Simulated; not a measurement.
# Cs2N2F6, PBE: a self-consistent calculation at fixed positions

Program: an electronic-structure code (development build), plane waves with its own PAW datasets. The cell is disordered. It was generated, and needn't be a real material.

## Input

Lengths are in Å, energies in eV and positions fractional. Keys for the starting density, mixing and convergence are left out.

```yaml
crystal:
  lattice:
    - [6.744223, 0.110343, 0.888035]
    - [0.458676, 5.671775, -1.437365]
    - [0.315704, -0.091146, 5.346397]
  atoms:
    - { symbol: Cs, position: [0.14184, 0.505025, 0.126533] }
    - { symbol: Cs, position: [0.589504, 0.905893, 0.826455] }
    - { symbol: "N", position: [0.906583, 0.454984, 0.669034] }
    - { symbol: "N", position: [0.167772, 0.790527, 0.698984] }
    - { symbol: F, position: [0.196717, 0.013168, 0.411493] }
    - { symbol: F, position: [0.926925, 0.108455, 0.514981] }
    - { symbol: F, position: [0.801272, 0.907696, 0.277065] }
    - { symbol: F, position: [0.377807, 0.290253, 0.50392] }
    - { symbol: F, position: [0.636301, 0.482199, 0.338984] }
    - { symbol: F, position: [0.985634, 0.964174, 0.015813] }
kpoints:
  mp_grid: { grid: [3, 3, 4], shift: [0.0, 0.5, 0.0] }
magnetization:
  spin_polarized: false
scf:
  occupations: { method: fermi_dirac }
  lower_state_search: "off"
hamiltonian:
  pseudopotentials: { kind: paw }
  xc: pbe
basis:
  ecutwfc: 420
```

## Result

- Free energy: -16940.2465 eV per cell, -1694.0246 eV per atom (its zero depends on the PAW datasets)
- Energy extrapolated to zero smearing: -16940.0509 eV per cell
- Valence electrons: 70
- k-points at the start of the run: 19
- Spin: not polarised

Electrons near each atom are the smooth valence density's integral over a sphere (radii in Å: Cs 1.40, N 1.02, F 0.96). The spheres may overlap, only waves up to 11 Å⁻¹ are summed, and the values aren't ionic charges.

| Atom | Electrons |
|---|---|
| Cs 1 | 6.68 |
| Cs 2 | 6.68 |
| N 3 | 4.04 |
| N 4 | 4.05 |
| F 5 | 6.45 |
| F 6 | 6.43 |
| F 7 | 6.51 |
| F 8 | 6.45 |
| F 9 | 6.46 |
| F 10 | 6.47 |

Long-wave Fourier components of the smooth valence density, as its integral over the cell times exp(-iG·r), in electrons:

| h k l | d, Å | Re | Im |
|---|---|---|---|
| 1 0 0 | 6.637 | 12.1 | 0.95 |
| 0 1 0 | 5.635 | 11.0 | -0.03 |
| 0 0 1 | 5.060 | -13.1 | -6.50 |
| 1 1 0 | 4.563 | 6.16 | 3.87 |
| 1 0 1 | 4.510 | 6.09 | 0.90 |
| 0 1 -1 | 4.412 | 1.95 | 10.5 |
| 1 -1 0 | 4.070 | 13.0 | -1.27 |
| 1 -1 1 | 3.845 | -8.48 | -4.89 |
| 1 0 -1 | 3.667 | -0.05 | 2.62 |
| 1 1 -1 | 3.524 | -7.12 | 10.6 |
| 0 1 1 | 3.339 | -0.88 | 11.1 |
| 2 0 0 | 3.318 | -0.36 | -1.25 |
| 1 1 1 | 3.268 | -0.59 | 3.18 |
| 2 0 1 | 3.091 | 3.32 | 0.65 |

This state isn't known to be the ground state.
